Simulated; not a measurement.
# KMgF3, revPBE: a self-consistent calculation at fixed positions

Program: an electronic-structure code (development build), plane waves with its own PAW datasets. The cell matches entry 9006363 of the Crystallography Open Database, at 1.039 times its volume per atom.

## Input

Lengths are in Å, energies in eV and positions fractional. Keys for the starting density, mixing and convergence are left out.

```yaml
crystal:
  lattice:
    - [4.037477, 0.0, 0.0]
    - [0.0, 4.037477, 0.0]
    - [0.0, 0.0, 4.037477]
  atoms:
    - { symbol: K, position: [0.5, 0.5, 0.5] }
    - { symbol: Mg, position: [0.0, 0.0, 0.0] }
    - { symbol: F, position: [0.5, 0.0, 0.0] }
    - { symbol: F, position: [0.0, 0.5, 0.0] }
    - { symbol: F, position: [0.0, 0.0, 0.5] }
kpoints:
  mp_grid: { grid: [5, 5, 5], shift: [0.0, 0.0, 0.0] }
magnetization:
  spin_polarized: false
scf:
  occupations: { method: tetrahedron }
  lower_state_search: "off"
hamiltonian:
  pseudopotentials: { kind: paw }
  xc: revpbe
basis:
  ecutwfc: 420
```

## Result

- Free energy: -5904.1452 eV per cell, -1180.8290 eV per atom (its zero depends on the PAW datasets)
- Valence electrons: 40
- k-points at the start of the run: 10
- Spin: not polarised

Electrons near each atom are the smooth valence density's integral over a sphere (radii in Å: K 1.40, Mg 1.40, F 0.96). The spheres may overlap, only waves up to 11 Å⁻¹ are summed, and the values aren't ionic charges.

| Atom | Electrons |
|---|---|
| K 1 | 7.84 |
| Mg 2 | 9.70 |
| F 3 | 6.77 |
| F 4 | 6.77 |
| F 5 | 6.77 |

Long-wave Fourier components of the smooth valence density, as its integral over the cell times exp(-iG·r), in electrons:

| h k l | d, Å | Re | Im |
|---|---|---|---|
| 0 0 1 | 4.037 | 7.83 | 0.00 |
| 0 1 0 | 4.037 | 7.83 | 0.00 |
| 1 0 0 | 4.037 | 7.83 | 0.00 |
| 0 1 1 | 2.855 | 6.35 | 0.00 |
| 0 1 -1 | 2.855 | 6.35 | 0.00 |
| 1 0 1 | 2.855 | 6.35 | 0.00 |
| 1 0 -1 | 2.855 | 6.35 | 0.00 |
| 1 1 0 | 2.855 | 6.35 | 0.00 |
| 1 -1 0 | 2.855 | 6.35 | 0.00 |
| 1 1 1 | 2.331 | -11.5 | 0.00 |
| 1 1 -1 | 2.331 | -11.5 | 0.00 |
| 1 -1 1 | 2.331 | -11.5 | 0.00 |
| 1 -1 -1 | 2.331 | -11.5 | 0.00 |
| 0 0 2 | 2.019 | 21.0 | 0.00 |

This state isn't known to be the ground state.
